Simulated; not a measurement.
# Sn2Er2Pt4, PBE: a self-consistent calculation at fixed positions

Program: an electronic-structure code (development build), plane waves with its own PAW datasets. The cell is strained, with displaced atoms. It was generated, and needn't be a real material.

## Input

Lengths are in Å, energies in eV and positions fractional. Keys for the starting density, mixing and convergence are left out.

```yaml
crystal:
  lattice:
    - [2.202218, 3.818192, 0.000313]
    - [-2.202825, 3.818542, 0.001089]
    - [-0.001543, 0.001609, 8.764479]
  atoms:
    - { symbol: Sn, position: [0.000857, 0.978585, 0.993185] }
    - { symbol: Sn, position: [0.000231, 0.002495, 0.513776] }
    - { symbol: Er, position: [0.34096, 0.337651, 0.250903] }
    - { symbol: Er, position: [0.688253, 0.677548, 0.749352] }
    - { symbol: Pt, position: [0.32181, 0.331951, 0.585254] }
    - { symbol: Pt, position: [0.663778, 0.689319, 0.085635] }
    - { symbol: Pt, position: [0.306583, 0.364264, 0.891211] }
    - { symbol: Pt, position: [0.687314, 0.652134, 0.413842] }
kpoints:
  mp_grid: { grid: [5, 5, 2], shift: [0.0, 0.0, 0.5] }
magnetization:
  spin_polarized: false
scf:
  occupations: { method: fermi_dirac }
  lower_state_search: "off"
hamiltonian:
  pseudopotentials: { kind: paw }
  xc: pbe
basis:
  ecutwfc: 420
```

## Result

- Free energy: -86318.1322 eV per cell, -10789.7665 eV per atom (its zero depends on the PAW datasets)
- Energy extrapolated to zero smearing: -86317.5277 eV per cell
- Valence electrons: 144
- k-points at the start of the run: 25
- Spin: not polarised

Electrons near each atom are the smooth valence density's integral over a sphere (radii in Å: Sn 1.40, Er 1.40, Pt 1.40). The spheres may overlap, only waves up to 11 Å⁻¹ are summed, and the values aren't ionic charges.

| Atom | Electrons |
|---|---|
| Sn 1 | 12.60 |
| Sn 2 | 12.61 |
| Er 3 | 20.13 |
| Er 4 | 20.27 |
| Pt 5 | 17.30 |
| Pt 6 | 17.19 |
| Pt 7 | 17.25 |
| Pt 8 | 17.19 |

Long-wave Fourier components of the smooth valence density, as its integral over the cell times exp(-iG·r), in electrons:

| h k l | d, Å | Re | Im |
|---|---|---|---|
| 0 0 1 | 8.764 | -1.56 | 3.60 |
| 0 0 2 | 4.382 | 8.32 | 0.62 |
| 1 1 0 | 3.818 | -27.5 | 4.39 |
| 0 1 0 | 3.816 | -24.2 | 3.55 |
| 1 0 0 | 3.816 | -17.9 | 0.62 |
| 1 1 1 | 3.501 | 4.47 | -1.11 |
| 1 1 -1 | 3.500 | -2.98 | 4.10 |
| 0 1 1 | 3.499 | -4.37 | 4.93 |
| 1 0 -1 | 3.498 | 3.84 | -4.16 |
| 1 0 1 | 3.498 | -3.86 | 3.90 |
| 0 1 -1 | 3.498 | 6.61 | 4.35 |
| 0 0 3 | 2.921 | -3.79 | 1.88 |
| 1 1 2 | 2.879 | 20.3 | -3.11 |
| 0 1 2 | 2.878 | 21.4 | -1.97 |

This state isn't known to be the ground state.
